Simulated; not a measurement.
# ClO3YTl2Au4, PBE: a self-consistent calculation at fixed positions

Program: an electronic-structure code (development build), plane waves with its own PAW datasets. The cell is a stack of two films. It was generated, and needn't be a real material.

## Input

Lengths are in Å, energies in eV and positions fractional. Keys for the starting density, mixing and convergence are left out.

```yaml
crystal:
  lattice:
    - [5.591489, 0.116978, 0.057347]
    - [-2.694439, 4.789824, -0.074527]
    - [0.072674, -0.067099, 6.938114]
  atoms:
    - { symbol: Cl, position: [0.765951, 0.534136, 0.066689] }
    - { symbol: O, position: [0.90526, 0.366805, 0.263983] }
    - { symbol: O, position: [0.944445, 0.884938, 0.27207] }
    - { symbol: O, position: [0.409966, 0.363231, 0.260261] }
    - { symbol: "Y", position: [0.407178, 0.864356, 0.253885] }
    - { symbol: Tl, position: [0.915422, 0.792329, 0.628913] }
    - { symbol: Tl, position: [0.217505, 0.443522, 0.471449] }
    - { symbol: Au, position: [0.581614, 0.126083, 0.558388] }
    - { symbol: Au, position: [0.890007, 0.269359, 0.856902] }
    - { symbol: Au, position: [0.407974, 0.822268, 0.860477] }
    - { symbol: Au, position: [0.418269, 0.304602, 0.882422] }
kpoints:
  mp_grid: { grid: [4, 4, 3], shift: [0.0, 0.5, 0.5] }
magnetization:
  spin_polarized: false
scf:
  occupations: { method: gaussian, width: 0.2349 }
  lower_state_search: "off"
hamiltonian:
  pseudopotentials: { kind: paw }
  xc: pbe
basis:
  ecutwfc: 420
```

## Result

- Free energy: -82105.0622 eV per cell, -7464.0966 eV per atom (its zero depends on the PAW datasets)
- Energy extrapolated to zero smearing: -82104.9839 eV per cell
- Valence electrons: 138
- k-points at the start of the run: 24
- Spin: not polarised

Electrons near each atom are the smooth valence density's integral over a sphere (radii in Å: Cl 1.28, O 0.95, Y 1.40, Tl 1.40, Au 1.40). The spheres may overlap, only waves up to 11 Å⁻¹ are summed, and the values aren't ionic charges.

| Atom | Electrons |
|---|---|
| Cl 1 | 6.50 |
| O 2 | 5.50 |
| O 3 | 5.42 |
| O 4 | 5.59 |
| Y 5 | 9.00 |
| Tl 6 | 11.24 |
| Tl 7 | 11.66 |
| Au 8 | 18.07 |
| Au 9 | 18.00 |
| Au 10 | 18.01 |
| Au 11 | 18.08 |

Long-wave Fourier components of the smooth valence density, as its integral over the cell times exp(-iG·r), in electrons:

| h k l | d, Å | Re | Im |
|---|---|---|---|
| 0 0 1 | 6.936 | 3.12 | 21.8 |
| 1 0 0 | 4.931 | -18.7 | -0.40 |
| 0 1 0 | 4.844 | 0.99 | -18.5 |
| 1 -1 0 | 4.754 | -21.0 | 1.68 |
| 1 0 1 | 4.035 | -9.30 | -9.11 |
| 0 1 -1 | 4.009 | -16.1 | -10.3 |
| 1 0 -1 | 4.002 | -1.73 | 5.70 |
| 1 -1 1 | 3.973 | -0.71 | -9.91 |
| 0 1 1 | 3.935 | 0.72 | 4.08 |
| 1 -1 -1 | 3.871 | 2.81 | 8.57 |
| 0 0 2 | 3.468 | -4.89 | 24.8 |
| 1 1 0 | 2.849 | -2.13 | 9.02 |
| 1 0 2 | 2.848 | 8.39 | -8.19 |
| 0 1 -2 | 2.847 | -17.2 | -1.06 |

This state isn't known to be the ground state.
